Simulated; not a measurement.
# SrCrO3, PBE +U with spin-orbit coupling: a self-consistent calculation at fixed positions

Program: an electronic-structure code (development build), plane waves with its own PAW datasets. The cell is a known structure type with other elements put in, at an estimated volume. It was generated, and needn't be a real material.

## Input

Lengths are in Å, energies in eV and positions fractional. Keys for the starting density, mixing and convergence are left out.

```yaml
crystal:
  lattice:
    - [3.778159, 0.0, 0.0]
    - [0.0, 3.778159, 0.0]
    - [0.0, 0.0, 3.778159]
  atoms:
    - { symbol: Sr, position: [0.0, 0.0, 0.0] }
    - { symbol: Cr, position: [0.5, 0.5, 0.5], spin: 3, spin_axis: [0.35685, -0.82606, 0.43622] }
    - { symbol: O, position: [0.5, 0.0, 0.5] }
    - { symbol: O, position: [0.0, 0.5, 0.5] }
    - { symbol: O, position: [0.5, 0.5, 0.0] }
kpoints:
  mp_grid: { grid: [5, 5, 5], shift: [0.0, 0.0, 0.0] }
magnetization:
  noncollinear: true
  spin_orbit: true
scf:
  occupations: { method: fermi_dirac }
hamiltonian:
  pseudopotentials: { kind: paw_fr }
  xc: pbe
  hubbard:
    sites: [{ species: Cr, l: d, u_eff: 3.56 }]
    projectors: all-electron-ortho-atomic
basis:
  ecutwfc: 420
```

## Result

- Free energy: -8626.1582 eV per cell, -1725.2316 eV per atom (its zero depends on the PAW datasets)
- Energy extrapolated to zero smearing: -8626.1063 eV per cell
- Valence electrons: 42
- k-points at the start of the run: 63
- Spin: spinor wavefunctions
- Total spin moment of the cell: about (1.0, -1.5, 0.8) μB

Electrons near each atom are the smooth valence density's integral over a sphere (radii in Å: Sr 1.40, Cr 1.40, O 0.95). The spheres may overlap, only waves up to 11 Å⁻¹ are summed, and the values aren't ionic charges. The spin moments are the program's own, under a smooth weight round each atom that overlaps its neighbours', so an atom can show some of a neighbour's spin and they needn't add up to the total.

| Atom | Electrons | Spin moment (x, y, z), μB |
|---|---|---|
| Sr 1 | 8.14 | 0.00, 0.00, 0.00 |
| Cr 2 | 14.91 | 1.00, -1.50, 0.82 |
| O 3 | 5.76 | 0.09, -0.14, 0.08 |
| O 4 | 5.77 | 0.09, -0.14, 0.08 |
| O 5 | 5.77 | 0.09, -0.14, 0.08 |

Eigenvalues of the Hubbard occupation matrices (spin and orbital together):

- Cr 2 3d: 0.16 0.16 0.16 0.31 0.31 0.37 0.38 0.76 0.88 0.89

Long-wave Fourier components of the smooth valence density, as its integral over the cell times exp(-iG·r), in electrons:

| h k l | d, Å | Re | Im |
|---|---|---|---|
| 0 0 1 | 3.778 | -9.59 | 0.00 |
| 0 1 0 | 3.778 | -9.60 | 0.00 |
| 1 0 0 | 3.778 | -9.59 | 0.00 |
| 0 1 1 | 2.672 | 8.33 | 0.00 |
| 0 1 -1 | 2.672 | 8.31 | 0.00 |
| 1 0 1 | 2.672 | 8.32 | 0.00 |
| 1 0 -1 | 2.672 | 8.32 | 0.00 |
| 1 1 0 | 2.672 | 8.33 | 0.00 |
| 1 -1 0 | 2.672 | 8.31 | 0.00 |
| 1 1 1 | 2.181 | 5.87 | 0.00 |
| 1 1 -1 | 2.181 | 5.87 | 0.00 |
| 1 -1 1 | 2.181 | 5.87 | 0.00 |
| 1 -1 -1 | 2.181 | 5.87 | 0.00 |
| 0 0 2 | 1.889 | 16.5 | 0.00 |

This state isn't known to be the ground state.
